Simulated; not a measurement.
# O8Cr2Si2, LDA: a self-consistent calculation at fixed positions

Program: an electronic-structure code (development build), plane waves with its own PAW datasets. The cell is a known structure type with other elements put in, at an estimated volume. It was generated, and needn't be a real material.

## Input

Lengths are in Å, energies in eV and positions fractional. Keys for the starting density, mixing and convergence are left out.

```yaml
crystal:
  lattice:
    - [2.70530937, 4.00845746, 0.0]
    - [2.70530937, -4.00845746, 0.0]
    - [0.0, 0.0, -6.18678311]
  atoms:
    - { symbol: O, position: [0.2503, 0.7497, 0.9566] }
    - { symbol: O, position: [0.7497, 0.2503, 0.4566] }
    - { symbol: O, position: [0.7497, 0.2503, 0.0434] }
    - { symbol: O, position: [0.2503, 0.7497, 0.5434] }
    - { symbol: Cr, position: [0.36258, 0.63742, 0.75] }
    - { symbol: Cr, position: [0.63742, 0.36258, 0.25] }
    - { symbol: O, position: [0.738, 0.7806, 0.75] }
    - { symbol: O, position: [0.262, 0.2194, 0.25] }
    - { symbol: O, position: [0.7806, 0.738, 0.25] }
    - { symbol: O, position: [0.2194, 0.262, 0.75] }
    - { symbol: Si, position: [0.0, 0.0, 0.0] }
    - { symbol: Si, position: [0.0, 0.0, 0.5] }
kpoints:
  mp_grid: { grid: [4, 4, 3], shift: [0.0, 0.0, 0.0] }
magnetization:
  spin_polarized: false
scf:
  occupations: { method: fermi_dirac }
  lower_state_search: "off"
hamiltonian:
  pseudopotentials: { kind: paw }
  xc: lda
basis:
  ecutwfc: 420
```

## Result

- Free energy: -12303.9714 eV per cell, -1025.3309 eV per atom (its zero depends on the PAW datasets)
- Energy extrapolated to zero smearing: -12303.8728 eV per cell
- Valence electrons: 84
- k-points at the start of the run: 14
- Spin: not polarised

Electrons near each atom are the smooth valence density's integral over a sphere (radii in Å: O 0.95, Cr 1.40, Si 1.40). The spheres may overlap, only waves up to 11 Å⁻¹ are summed, and the values aren't ionic charges.

| Atom | Electrons |
|---|---|
| O 1 | 5.80 |
| O 2 | 5.80 |
| O 3 | 5.80 |
| O 4 | 5.80 |
| Cr 5 | 17.40 |
| Cr 6 | 17.40 |
| O 7 | 5.76 |
| O 8 | 5.76 |
| O 9 | 5.76 |
| O 10 | 5.76 |
| Si 11 | 3.69 |
| Si 12 | 3.69 |

Long-wave Fourier components of the smooth valence density, as its integral over the cell times exp(-iG·r), in electrons:

| h k l | d, Å | Re | Im |
|---|---|---|---|
| 0 1 0 | 4.485 | -9.43 | 0.00 |
| 1 0 0 | 4.485 | -9.43 | 0.00 |
| 1 -1 0 | 4.008 | -0.89 | 0.00 |
| 0 1 1 | 3.631 | -20.7 | 0.00 |
| 0 1 -1 | 3.631 | 20.7 | 0.00 |
| 1 0 1 | 3.631 | 20.7 | 0.00 |
| 1 0 -1 | 3.631 | -20.7 | 0.00 |
| 1 -1 1 | 3.364 | -24.4 | 0.00 |
| 1 -1 -1 | 3.364 | 24.4 | 0.00 |
| 0 0 2 | 3.093 | -19.6 | 0.00 |
| 1 1 0 | 2.705 | 18.5 | 0.00 |
| 0 1 2 | 2.546 | 10.9 | 0.00 |
| 0 1 -2 | 2.546 | 10.9 | 0.00 |
| 1 0 2 | 2.546 | 10.9 | 0.00 |

This state isn't known to be the ground state.
